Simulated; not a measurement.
# Si4Ta4Rh4, PBE: a self-consistent calculation at fixed positions

Program: an electronic-structure code (development build), plane waves with its own PAW datasets. The cell matches entry 1522285 of the Crystallography Open Database, at 1.018 times its volume per atom.

## Input

Lengths are in Å, energies in eV and positions fractional. Keys for the starting density, mixing and convergence are left out.

```yaml
crystal:
  lattice:
    - [6.40455, 0.0, 0.0]
    - [0.0, 3.76969, 0.0]
    - [0.0, 0.0, 7.342193]
  atoms:
    - { symbol: Si, position: [0.7788, 0.25, 0.6345] }
    - { symbol: Si, position: [0.7212, 0.75, 0.1345] }
    - { symbol: Si, position: [0.2788, 0.25, 0.8655] }
    - { symbol: Si, position: [0.2212, 0.75, 0.3655] }
    - { symbol: Ta, position: [0.0263, 0.25, 0.1728] }
    - { symbol: Ta, position: [0.4737, 0.75, 0.6728] }
    - { symbol: Ta, position: [0.5263, 0.25, 0.3272] }
    - { symbol: Ta, position: [0.9737, 0.75, 0.8272] }
    - { symbol: Rh, position: [0.1473, 0.25, 0.5659] }
    - { symbol: Rh, position: [0.3527, 0.75, 0.0659] }
    - { symbol: Rh, position: [0.6473, 0.25, 0.9341] }
    - { symbol: Rh, position: [0.8527, 0.75, 0.4341] }
kpoints:
  mp_grid: { grid: [3, 5, 3], shift: [0.0, 0.5, 0.5] }
magnetization:
  spin_polarized: false
scf:
  occupations: { method: fermi_dirac }
  lower_state_search: "off"
hamiltonian:
  pseudopotentials: { kind: paw }
  xc: pbe
basis:
  ecutwfc: 420
```

## Result

- Free energy: -67893.6012 eV per cell, -5657.8001 eV per atom (its zero depends on the PAW datasets)
- Energy extrapolated to zero smearing: -67893.5385 eV per cell
- Valence electrons: 136
- k-points at the start of the run: 12
- Spin: not polarised

Electrons near each atom are the smooth valence density's integral over a sphere (radii in Å: Si 1.40, Ta 1.40, Rh 1.40). The spheres may overlap, only waves up to 11 Å⁻¹ are summed, and the values aren't ionic charges.

| Atom | Electrons |
|---|---|
| Si 1 | 4.12 |
| Si 2 | 4.12 |
| Si 3 | 4.12 |
| Si 4 | 4.12 |
| Ta 5 | 11.15 |
| Ta 6 | 11.15 |
| Ta 7 | 11.15 |
| Ta 8 | 11.15 |
| Rh 9 | 16.70 |
| Rh 10 | 16.70 |
| Rh 11 | 16.70 |
| Rh 12 | 16.70 |

Long-wave Fourier components of the smooth valence density, as its integral over the cell times exp(-iG·r), in electrons:

| h k l | d, Å | Re | Im |
|---|---|---|---|
| 1 0 1 | 4.826 | -14.2 | 0.00 |
| 1 0 -1 | 4.826 | -14.2 | 0.00 |
| 0 0 2 | 3.671 | 14.6 | 0.00 |
| 0 1 1 | 3.353 | -2.91 | 0.00 |
| 0 1 -1 | 3.353 | 2.91 | 0.00 |
| 2 0 0 | 3.202 | 9.17 | 0.00 |
| 1 0 2 | 3.185 | -25.3 | 0.00 |
| 1 0 -2 | 3.185 | 25.3 | 0.00 |
| 1 1 1 | 2.971 | 26.3 | 0.00 |
| 1 1 -1 | 2.971 | 26.3 | 0.00 |
| 1 -1 1 | 2.971 | -26.3 | 0.00 |
| 1 -1 -1 | 2.971 | -26.3 | 0.00 |
| 2 0 1 | 2.935 | 7.88 | 0.00 |
| 2 0 -1 | 2.935 | -7.88 | 0.00 |

This state isn't known to be the ground state.
